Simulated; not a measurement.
# Rh9B2Tm4, a composed functional: a self-consistent calculation at fixed positions

Program: an electronic-structure code (development build), plane waves with its own PAW datasets. The system is an isolated atom, molecule or cluster in a periodic box.

## Input

Lengths are in Å, energies in eV and positions fractional. Keys for the starting density, mixing and convergence are left out.

```yaml
crystal:
  lattice:
    - [11.808501, 0.0, 0.0]
    - [0.0, 11.808501, 0.0]
    - [0.0, 0.0, 11.808501]
  atoms:
    - { symbol: Rh, position: [0.32645702, 0.5, 0.32645702] }
    - { symbol: Rh, position: [0.5, 0.32645702, 0.32645702] }
    - { symbol: B, position: [0.5, 0.5, 0.32645702] }
    - { symbol: Rh, position: [0.32645702, 0.5, 0.67354298] }
    - { symbol: Rh, position: [0.5, 0.32645702, 0.67354298] }
    - { symbol: Rh, position: [0.5, 0.5, 0.5] }
    - { symbol: B, position: [0.5, 0.5, 0.67354298] }
    - { symbol: Tm, position: [0.32645702, 0.32645702, 0.5] }
    - { symbol: Rh, position: [0.5, 0.67354298, 0.32645702] }
    - { symbol: Rh, position: [0.5, 0.67354298, 0.67354298] }
    - { symbol: Tm, position: [0.32645702, 0.67354298, 0.5] }
    - { symbol: Rh, position: [0.67354298, 0.5, 0.32645702] }
    - { symbol: Rh, position: [0.67354298, 0.5, 0.67354298] }
    - { symbol: Tm, position: [0.67354298, 0.32645702, 0.5] }
    - { symbol: Tm, position: [0.67354298, 0.67354298, 0.5] }
kpoints:
  mp_grid: { grid: [1, 1, 1], shift: [0.0, 0.0, 0.0] }
magnetization:
  spin_polarized: false
scf:
  occupations: { method: gaussian, width: 0.0103 }
  lower_state_search: standard
hamiltonian:
  pseudopotentials: { kind: paw }
  xc: { exchange: r2scan, correlation: pbesol }
basis:
  ecutwfc: 500
```

## Result

- Free energy: -109839.7480 eV per cell, -7322.6499 eV per atom (its zero depends on the PAW datasets)
- Energy extrapolated to zero smearing: -109839.7433 eV per cell
- Valence electrons: 251
- k-points at the start of the run: 1
- Spin: not polarised

Electrons near each atom are the smooth valence density's integral over a sphere (radii in Å: Rh 1.40, B 1.15, Tm 1.40). The spheres may overlap, only waves up to 11 Å⁻¹ are summed, and the values aren't ionic charges.

| Atom | Electrons |
|---|---|
| Rh 1 | 16.23 |
| Rh 2 | 16.23 |
| B 3 | 3.36 |
| Rh 4 | 16.23 |
| Rh 5 | 16.23 |
| Rh 6 | 16.52 |
| B 7 | 3.36 |
| Tm 8 | 20.87 |
| Rh 9 | 16.23 |
| Rh 10 | 16.23 |
| Tm 11 | 20.87 |
| Rh 12 | 16.23 |
| Rh 13 | 16.23 |
| Tm 14 | 20.87 |
| Tm 15 | 20.87 |

Long-wave Fourier components of the smooth valence density, as its integral over the cell times exp(-iG·r), in electrons:

| h k l | d, Å | Re | Im |
|---|---|---|---|
| 0 0 1 | 11.809 | -169 | 0.00 |
| 0 1 0 | 11.809 | -160 | 0.00 |
| 1 0 0 | 11.809 | -160 | 0.00 |
| 0 1 1 | 8.350 | 102 | 0.00 |
| 0 1 -1 | 8.350 | 102 | 0.00 |
| 1 0 1 | 8.350 | 102 | 0.00 |
| 1 0 -1 | 8.350 | 102 | 0.00 |
| 1 1 0 | 8.350 | 99.2 | 0.00 |
| 1 -1 0 | 8.350 | 99.2 | 0.00 |
| 1 1 1 | 6.818 | -62.3 | 0.00 |
| 1 1 -1 | 6.818 | -62.3 | 0.00 |
| 1 -1 1 | 6.818 | -62.3 | 0.00 |
| 1 -1 -1 | 6.818 | -62.3 | 0.00 |
| 0 0 2 | 5.904 | 24.6 | 0.00 |

This state isn't known to be the ground state.
